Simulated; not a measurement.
# B6Si, PBE: a self-consistent calculation at fixed positions

Program: an electronic-structure code (development build), plane waves with its own PAW datasets. The cell matches entry 1511645 of the Crystallography Open Database, at 0.979 times its volume per atom.

## Input

Lengths are in Å, energies in eV and positions fractional. Keys for the starting density, mixing and convergence are left out.

```yaml
crystal:
  lattice:
    - [4.100425, 0.0, 0.0]
    - [0.0, 4.100425, 0.0]
    - [0.0, 0.0, 4.100425]
  atoms:
    - { symbol: B, position: [0.21, 0.5, 0.5] }
    - { symbol: B, position: [0.5, 0.21, 0.5] }
    - { symbol: B, position: [0.79, 0.5, 0.5] }
    - { symbol: B, position: [0.5, 0.79, 0.5] }
    - { symbol: B, position: [0.5, 0.5, 0.21] }
    - { symbol: B, position: [0.5, 0.5, 0.79] }
    - { symbol: Si, position: [0.0, 0.0, 0.0] }
kpoints:
  mp_grid: { grid: [5, 5, 5], shift: [0.5, 0.5, 0.5] }
magnetization:
  spin_polarized: false
scf:
  occupations: { method: gaussian, width: 0.0481 }
  lower_state_search: "off"
hamiltonian:
  pseudopotentials: { kind: paw }
  xc: pbe
basis:
  ecutwfc: 420
```

## Result

- Free energy: -1567.7456 eV per cell, -223.9637 eV per atom (its zero depends on the PAW datasets)
- Energy extrapolated to zero smearing: -1567.7456 eV per cell
- Valence electrons: 22
- k-points at the start of the run: 10
- Spin: not polarised

Electrons near each atom are the smooth valence density's integral over a sphere (radii in Å: B 1.15, Si 1.40). The spheres may overlap, only waves up to 11 Å⁻¹ are summed, and the values aren't ionic charges.

| Atom | Electrons |
|---|---|
| B 1 | 3.72 |
| B 2 | 3.72 |
| B 3 | 3.72 |
| B 4 | 3.72 |
| B 5 | 3.72 |
| B 6 | 3.72 |
| Si 7 | 2.44 |

Long-wave Fourier components of the smooth valence density, as its integral over the cell times exp(-iG·r), in electrons:

| h k l | d, Å | Re | Im |
|---|---|---|---|
| 0 0 1 | 4.100 | -5.35 | 0.00 |
| 0 1 0 | 4.100 | -5.35 | 0.00 |
| 1 0 0 | 4.100 | -5.35 | 0.00 |
| 0 1 1 | 2.899 | 2.17 | 0.00 |
| 0 1 -1 | 2.899 | 2.17 | 0.00 |
| 1 0 1 | 2.899 | 2.17 | 0.00 |
| 1 0 -1 | 2.899 | 2.17 | 0.00 |
| 1 1 0 | 2.899 | 2.17 | 0.00 |
| 1 -1 0 | 2.899 | 2.17 | 0.00 |
| 1 1 1 | 2.367 | 1.70 | 0.00 |
| 1 1 -1 | 2.367 | 1.70 | 0.00 |
| 1 -1 1 | 2.367 | 1.70 | 0.00 |
| 1 -1 -1 | 2.367 | 1.70 | 0.00 |
| 0 0 2 | 2.050 | 1.48 | 0.00 |

This state isn't known to be the ground state.
